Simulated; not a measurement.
# Y6MgIn2, a composed functional: a self-consistent calculation at fixed positions

Program: an electronic-structure code (development build), plane waves with its own PAW datasets. The cell is a known structure type with other elements put in, at an estimated volume. It was generated, and needn't be a real material.

## Input

Lengths are in Å, energies in eV and positions fractional. Keys for the starting density, mixing and convergence are left out.

```yaml
crystal:
  lattice:
    - [8.039447, 0.0, 0.0]
    - [-4.019724, 6.96237, 0.0]
    - [0.0, 0.0, 4.132067]
  atoms:
    - { symbol: "Y", position: [0.236, 0.0, 0.0] }
    - { symbol: "Y", position: [0.764, 0.764, 0.0] }
    - { symbol: "Y", position: [0.0, 0.236, 0.0] }
    - { symbol: "Y", position: [0.597, 0.0, 0.5] }
    - { symbol: "Y", position: [0.403, 0.403, 0.5] }
    - { symbol: "Y", position: [0.0, 0.597, 0.5] }
    - { symbol: Mg, position: [0.0, 0.0, 0.5] }
    - { symbol: In, position: [0.3333, 0.6667, 0.0] }
    - { symbol: In, position: [0.6667, 0.3333, 0.0] }
kpoints:
  mp_grid: { grid: [3, 3, 4], shift: [0.0, 0.0, 0.0] }
magnetization:
  spin_polarized: false
scf:
  occupations: { method: fermi_dirac }
  lower_state_search: "off"
hamiltonian:
  pseudopotentials: { kind: paw }
  xc:
    exchange: { pbe: { weight: 1.0, kappa: 1.093, mu: 0.2412 } }
    correlation: lyp
basis:
  ecutwfc: 420
```

## Result

- Free energy: -36351.4705 eV per cell, -4039.0523 eV per atom (its zero depends on the PAW datasets)
- Energy extrapolated to zero smearing: -36351.2192 eV per cell
- Valence electrons: 102
- k-points at the start of the run: 12
- Spin: not polarised

Electrons near each atom are the smooth valence density's integral over a sphere (radii in Å: Y 1.40, Mg 1.40, In 1.40). The spheres may overlap, only waves up to 11 Å⁻¹ are summed, and the values aren't ionic charges.

| Atom | Electrons |
|---|---|
| Y 1 | 9.08 |
| Y 2 | 9.08 |
| Y 3 | 9.08 |
| Y 4 | 8.89 |
| Y 5 | 8.89 |
| Y 6 | 8.89 |
| Mg 7 | 9.49 |
| In 8 | 11.71 |
| In 9 | 11.71 |

Long-wave Fourier components of the smooth valence density, as its integral over the cell times exp(-iG·r), in electrons:

| h k l | d, Å | Re | Im |
|---|---|---|---|
| 1 0 0 | 6.962 | 2.68 | 0.00 |
| 0 1 0 | 6.962 | 2.68 | 0.00 |
| 1 -1 0 | 6.962 | 2.67 | 0.00 |
| 0 0 1 | 4.132 | 11.2 | 0.00 |
| 1 1 0 | 4.020 | 12.4 | 1.83 |
| 1 -2 0 | 4.020 | 12.4 | 1.83 |
| 2 -1 0 | 4.020 | 12.4 | -1.83 |
| 0 1 1 | 3.553 | -5.04 | 0.00 |
| 0 1 -1 | 3.553 | -5.04 | 0.00 |
| 1 0 1 | 3.553 | -5.04 | 0.00 |
| 1 0 -1 | 3.553 | -5.04 | 0.00 |
| 1 -1 1 | 3.553 | -5.05 | 0.00 |
| 1 -1 -1 | 3.553 | -5.05 | 0.00 |
| 2 0 0 | 3.481 | 3.47 | 0.00 |

This state isn't known to be the ground state.
